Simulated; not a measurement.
# Sn4Sr2Ag4, PBEsol: a self-consistent calculation at fixed positions

Program: an electronic-structure code (development build), plane waves with its own PAW datasets. The cell is a known structure type with other elements put in, at an estimated volume. It was generated, and needn't be a real material.

## Input

Lengths are in Å, energies in eV and positions fractional. Keys for the starting density, mixing and convergence are left out.

```yaml
crystal:
  lattice:
    - [2.092452, 3.624231, 0.0]
    - [-2.092452, 3.624231, 0.0]
    - [0.0, 0.0, 17.950028]
  atoms:
    - { symbol: Sn, position: [0.33333, 0.33334, 0.1736] }
    - { symbol: Sn, position: [0.66667, 0.66666, 0.6736] }
    - { symbol: Sn, position: [0.33333, 0.33334, 0.3264] }
    - { symbol: Sn, position: [0.66667, 0.66666, 0.8264] }
    - { symbol: Sr, position: [0.0, 0.0, 0.0] }
    - { symbol: Sr, position: [0.0, 0.0, 0.5] }
    - { symbol: Ag, position: [0.33333, 0.33334, 0.60916] }
    - { symbol: Ag, position: [0.66667, 0.66666, 0.10916] }
    - { symbol: Ag, position: [0.33333, 0.33334, 0.89084] }
    - { symbol: Ag, position: [0.66667, 0.66666, 0.39084] }
kpoints:
  mp_grid: { grid: [5, 5, 1], shift: [0.0, 0.0, 0.0] }
magnetization:
  spin_polarized: false
scf:
  occupations: { method: fermi_dirac }
  lower_state_search: "off"
hamiltonian:
  pseudopotentials: { kind: paw }
  xc: pbesol
basis:
  ecutwfc: 420
```

## Result

- Free energy: -60871.8400 eV per cell, -6087.1840 eV per atom (its zero depends on the PAW datasets)
- Energy extrapolated to zero smearing: -60871.7356 eV per cell
- Valence electrons: 152
- k-points at the start of the run: 5
- Spin: not polarised

Electrons near each atom are the smooth valence density's integral over a sphere (radii in Å: Sn 1.40, Sr 1.40, Ag 1.40). The spheres may overlap, only waves up to 11 Å⁻¹ are summed, and the values aren't ionic charges.

| Atom | Electrons |
|---|---|
| Sn 1 | 12.30 |
| Sn 2 | 12.30 |
| Sn 3 | 12.30 |
| Sn 4 | 12.30 |
| Sr 5 | 8.08 |
| Sr 6 | 8.08 |
| Ag 7 | 18.23 |
| Ag 8 | 18.23 |
| Ag 9 | 18.23 |
| Ag 10 | 18.23 |

Long-wave Fourier components of the smooth valence density, as its integral over the cell times exp(-iG·r), in electrons:

| h k l | d, Å | Re | Im |
|---|---|---|---|
| 0 0 2 | 8.975 | 2.26 | 0.00 |
| 0 0 4 | 4.487 | -58.9 | 0.00 |
| 1 0 0 | 3.624 | -35.9 | 0.00 |
| 1 1 0 | 3.624 | -35.9 | 0.00 |
| 0 1 0 | 3.624 | -35.9 | 0.00 |
| 1 0 1 | 3.553 | 2.35 | 0.00 |
| 1 0 -1 | 3.553 | -2.35 | 0.00 |
| 0 1 1 | 3.553 | 2.35 | 0.00 |
| 0 1 -1 | 3.553 | -2.35 | 0.00 |
| 1 1 1 | 3.553 | -2.35 | 0.00 |
| 1 1 -1 | 3.553 | 2.35 | 0.00 |
| 1 0 2 | 3.361 | 15.2 | 0.00 |
| 1 0 -2 | 3.361 | 15.2 | 0.00 |
| 1 1 2 | 3.361 | 15.2 | 0.00 |

This state isn't known to be the ground state.
